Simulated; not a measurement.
# EuAl2, PBE: a self-consistent calculation at fixed positions

Program: an electronic-structure code (development build), plane waves with its own PAW datasets. The cell is a known structure type with other elements put in, at an estimated volume. It was generated, and needn't be a real material.

## Input

Lengths are in Å, energies in eV and positions fractional. Keys for the starting density, mixing and convergence are left out.

```yaml
crystal:
  lattice:
    - [0.0, 3.349773, 3.349773]
    - [3.349773, 0.0, 3.349773]
    - [3.349773, 3.349773, 0.0]
  atoms:
    - { symbol: Eu, position: [0.0, 0.0, 0.0] }
    - { symbol: Al, position: [0.25, 0.25, 0.25] }
    - { symbol: Al, position: [0.75, 0.75, 0.75] }
kpoints:
  mp_grid: { grid: [5, 5, 5], shift: [0.0, 0.0, 0.0] }
magnetization:
  spin_polarized: false
scf:
  occupations: { method: fermi_dirac }
  lower_state_search: "off"
hamiltonian:
  pseudopotentials: { kind: paw }
  xc: pbe
basis:
  ecutwfc: 420
```

## Result

- Free energy: -9834.0988 eV per cell, -3278.0329 eV per atom (its zero depends on the PAW datasets)
- Energy extrapolated to zero smearing: -9833.7092 eV per cell
- Valence electrons: 23
- k-points at the start of the run: 10
- Spin: not polarised

Electrons near each atom are the smooth valence density's integral over a sphere (radii in Å: Eu 1.40, Al 1.40). The spheres may overlap, only waves up to 11 Å⁻¹ are summed, and the values aren't ionic charges.

| Atom | Electrons |
|---|---|
| Eu 1 | 14.97 |
| Al 2 | 1.97 |
| Al 3 | 1.97 |

Long-wave Fourier components of the smooth valence density, as its integral over the cell times exp(-iG·r), in electrons:

| h k l | d, Å | Re | Im |
|---|---|---|---|
| 0 0 1 | 3.868 | 11.6 | 0.00 |
| 0 1 0 | 3.868 | 11.6 | 0.00 |
| 1 0 0 | 3.868 | 11.6 | 0.00 |
| 1 1 1 | 3.868 | 11.6 | 0.00 |
| 0 1 1 | 3.350 | 9.09 | 0.00 |
| 1 0 1 | 3.350 | 9.09 | 0.00 |
| 1 1 0 | 3.350 | 9.09 | 0.00 |
| 0 1 -1 | 2.369 | 7.55 | 0.00 |
| 1 0 -1 | 2.369 | 7.55 | 0.00 |
| 1 1 2 | 2.369 | 7.55 | 0.00 |
| 1 2 1 | 2.369 | 7.55 | 0.00 |
| 1 -1 0 | 2.369 | 7.55 | 0.00 |
| 2 1 1 | 2.369 | 7.55 | 0.00 |
| 0 1 2 | 2.020 | 5.94 | 0.00 |

This state isn't known to be the ground state.
